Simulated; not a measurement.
# RbO2, a composed functional: a self-consistent calculation at fixed positions

Program: an electronic-structure code (development build), plane waves with its own PAW datasets. The system is an isolated atom, molecule or cluster in a periodic box.

## Input

Lengths are in Å, energies in eV and positions fractional. Keys for the starting density, mixing and convergence are left out.

```yaml
crystal:
  lattice:
    - [10.199366, 0.0, 0.0]
    - [0.0, 11.197035, 0.0]
    - [0.0, 0.0, 10.014906]
  atoms:
    - { symbol: Rb, position: [0.459936114, 0.413533506, 0.60420849] }
    - { symbol: O, position: [0.611366546, 0.354005748, 0.39579151] }
    - { symbol: O, position: [0.388633454, 0.645994252, 0.589556511] }
kpoints:
  mp_grid: { grid: [1, 1, 1], shift: [0, 0, 0] }
magnetization:
  spin_polarized: true
scf:
  occupations: { method: fermi_dirac, width: 0.0301 }
hamiltonian:
  pseudopotentials: { kind: paw }
  xc:
    exchange: pbe
    correlation: pbe
    exx: [{ coeff: 0.24, omega: 0.979 }, { coeff: 0.08 }]
basis:
  ecutwfc: 420
```

## Result

- Free energy: -4395.9052 eV per cell, -1465.3017 eV per atom (its zero depends on the PAW datasets)
- Energy extrapolated to zero smearing: -4395.9049 eV per cell
- Valence electrons: 21
- k-points at the start of the run: 1
- Spin: collinear
- Total spin moment of the cell: about 3.0 μB

Electrons near each atom are the smooth valence density's integral over a sphere (radii in Å: Rb 1.40, O 0.95). The spheres may overlap, only waves up to 11 Å⁻¹ are summed, and the values aren't ionic charges. The spin moments are the program's own, from other spheres that don't overlap.

| Atom | Electrons | Spin moment, μB |
|---|---|---|
| Rb 1 | 7.46 | 0.00 |
| O 2 | 5.21 | 1.41 |
| O 3 | 5.20 | 1.43 |

Long-wave Fourier components of the smooth valence density, as its integral over the cell times exp(-iG·r), in electrons:

| h k l | d, Å | Re | Im |
|---|---|---|---|
| 0 1 0 | 11.197 | -14.2 | -4.05 |
| 1 0 0 | 10.199 | -16.9 | -1.92 |
| 0 0 1 | 10.015 | -16.2 | 4.23 |
| 1 1 0 | 7.540 | 16.9 | 5.28 |
| 1 -1 0 | 7.540 | 6.48 | -2.13 |
| 0 1 1 | 7.465 | 7.82 | -0.78 |
| 0 1 -1 | 7.465 | 14.0 | 6.33 |
| 1 0 1 | 7.146 | 18.6 | -2.32 |
| 1 0 -1 | 7.146 | 7.53 | 5.58 |
| 1 1 1 | 6.024 | -14.8 | -1.35 |
| 1 1 -1 | 6.024 | -11.5 | -6.40 |
| 1 -1 1 | 6.024 | -10.2 | 5.36 |
| 1 -1 -1 | 6.024 | 0.51 | -2.77 |
| 0 2 0 | 5.598 | 0.18 | 5.99 |

This state isn't known to be the ground state.
